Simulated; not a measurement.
# Mn3Dy, r2SCAN +U: a self-consistent calculation at fixed positions

Program: an electronic-structure code (development build), plane waves with its own PAW datasets. The cell is a known structure type with other elements put in, at an estimated volume. It was generated, and needn't be a real material.

## Input

Lengths are in Å, energies in eV and positions fractional. Keys for the starting density, mixing and convergence are left out.

```yaml
crystal:
  lattice:
    - [0.0, 3.56205627, 3.56205627]
    - [3.56205627, 0.0, 3.56205627]
    - [3.56205627, 3.56205627, 0.0]
  atoms:
    - { symbol: Mn, position: [0.25, 0.25, 0.25], spin: 4.5 }
    - { symbol: Mn, position: [0.75, 0.75, 0.75], spin: -4.5 }
    - { symbol: Mn, position: [0.5, 0.5, 0.5], spin: 4.5 }
    - { symbol: Dy, position: [0.0, 0.0, 0.0], spin: -5.0 }
kpoints:
  mp_grid: { grid: [5, 5, 5], shift: [0.0, 0.0, 0.0] }
magnetization:
  spin_polarized: true
scf:
  occupations: { method: fermi_dirac, width: 0.0667 }
hamiltonian:
  pseudopotentials: { kind: paw }
  xc: r2scan
  hubbard:
    projectors: all-electron-ortho-atomic
    sites:
      - { species: Dy, l: f, u_eff: 5.22 }
      - { species: Mn, l: d, u_eff: 1.4 }
basis:
  ecutwfc: 500
```

## Result

- Free energy: -22328.0744 eV per cell, -5582.0186 eV per atom (its zero depends on the PAW datasets)
- Energy extrapolated to zero smearing: -22328.0630 eV per cell
- Valence electrons: 65
- k-points at the start of the run: 63 (the crystal's symmetry wasn't imposed)
- Spin: collinear
- Total spin moment of the cell: about -0.9 μB

Electrons near each atom are the smooth valence density's integral over a sphere (radii in Å: Mn 1.40, Dy 1.40). The spheres may overlap, only waves up to 11 Å⁻¹ are summed, and the values aren't ionic charges. The spin moments are the program's own, from other spheres that don't overlap.

| Atom | Electrons | Spin moment, μB |
|---|---|---|
| Mn 1 | 13.89 | 4.57 |
| Mn 2 | 13.85 | -4.76 |
| Mn 3 | 13.79 | 4.62 |
| Dy 4 | 17.73 | -5.23 |

Long-wave Fourier components of the smooth valence density, as its integral over the cell times exp(-iG·r), in electrons:

| h k l | d, Å | Re | Im |
|---|---|---|---|
| 0 1 0 | 4.113 | 2.99 | -0.02 |
| 1 0 0 | 4.113 | 2.98 | -0.02 |
| 1 1 1 | 4.113 | 2.98 | 0.02 |
| 0 0 1 | 4.113 | 2.98 | -0.02 |
| 0 1 1 | 3.562 | 2.63 | 0.00 |
| 1 0 1 | 3.562 | 2.63 | 0.00 |
| 1 1 0 | 3.562 | 2.63 | 0.00 |
| 0 1 -1 | 2.519 | 38.1 | 0.00 |
| 1 0 -1 | 2.519 | 38.1 | 0.00 |
| 1 2 1 | 2.519 | 38.1 | 0.00 |
| 1 -1 0 | 2.519 | 38.1 | 0.00 |
| 2 1 1 | 2.519 | 38.1 | 0.00 |
| 1 1 2 | 2.519 | 38.1 | 0.00 |
| 0 2 1 | 2.148 | 1.30 | 0.02 |

This state isn't known to be the ground state. An open f shell has many self-consistent states, and a run often ends in a higher one.
